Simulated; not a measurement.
# NdB2Ru3, PBE: a self-consistent calculation at fixed positions

Program: an electronic-structure code (development build), plane waves with its own PAW datasets. The cell matches entry 4331428 of the Crystallography Open Database, at 1.028 times its volume per atom.

## Input

Lengths are in Å, energies in eV and positions fractional. Keys for the starting density, mixing and convergence are left out.

```yaml
crystal:
  lattice:
    - [5.58842849, 0.0, 0.0]
    - [-2.79421425, 4.83972237, 0.0]
    - [0.0, 0.0, 3.03740877]
  atoms:
    - { symbol: Nd, position: [0.0, 0.0, 0.0], spin: 3.0 }
    - { symbol: B, position: [0.3333, 0.6667, 0.0] }
    - { symbol: B, position: [0.6666, 0.3333, 0.0] }
    - { symbol: Ru, position: [0.5, 0.0, 0.5], spin: 2.0 }
    - { symbol: Ru, position: [0.5, 0.5, 0.5], spin: 2.0 }
    - { symbol: Ru, position: [0.0, 0.5, 0.5], spin: 2.0 }
kpoints:
  mp_grid: { grid: [4, 4, 6], shift: [0.0, 0.0, 0.0] }
magnetization:
  spin_polarized: true
scf:
  occupations: { method: cold, width: 0.1083 }
hamiltonian:
  pseudopotentials: { kind: paw }
  xc: pbe
basis:
  ecutwfc: 420
```

## Result

- Free energy: -25281.3431 eV per cell, -4213.5572 eV per atom (its zero depends on the PAW datasets)
- Energy extrapolated to zero smearing: -25281.3466 eV per cell
- Valence electrons: 68
- k-points at the start of the run: 52 (the crystal's symmetry wasn't imposed)
- Spin: collinear
- Total spin moment of the cell: about 2.6 μB

Electrons near each atom are the smooth valence density's integral over a sphere (radii in Å: Nd 1.40, B 1.15, Ru 1.40). The spheres may overlap, only waves up to 11 Å⁻¹ are summed, and the values aren't ionic charges. The spin moments are the program's own, from other spheres that don't overlap.

| Atom | Electrons | Spin moment, μB |
|---|---|---|
| Nd 1 | 11.66 | 3.09 |
| B 2 | 3.07 | 0.01 |
| B 3 | 3.07 | 0.01 |
| Ru 4 | 15.42 | -0.20 |
| Ru 5 | 15.42 | -0.17 |
| Ru 6 | 15.42 | -0.17 |

Long-wave Fourier components of the smooth valence density, as its integral over the cell times exp(-iG·r), in electrons:

| h k l | d, Å | Re | Im |
|---|---|---|---|
| 0 1 0 | 4.840 | -5.12 | 0.00 |
| 1 -1 0 | 4.840 | -5.12 | 0.00 |
| 1 0 0 | 4.840 | -5.12 | 0.00 |
| 0 0 1 | 3.037 | -19.8 | 0.00 |
| 1 -2 0 | 2.794 | -0.80 | 0.00 |
| 1 1 0 | 2.794 | -0.80 | 0.00 |
| 2 -1 0 | 2.794 | -0.80 | 0.00 |
| 0 1 1 | 2.573 | 12.4 | 0.00 |
| 0 1 -1 | 2.573 | 12.4 | 0.00 |
| 1 -1 1 | 2.573 | 12.4 | 0.00 |
| 1 -1 -1 | 2.573 | 12.4 | 0.00 |
| 1 0 1 | 2.573 | 12.4 | 0.00 |
| 1 0 -1 | 2.573 | 12.4 | 0.00 |
| 0 2 0 | 2.420 | 26.6 | 0.00 |

This state isn't known to be the ground state. An open f shell has many self-consistent states, and a run often ends in a higher one.
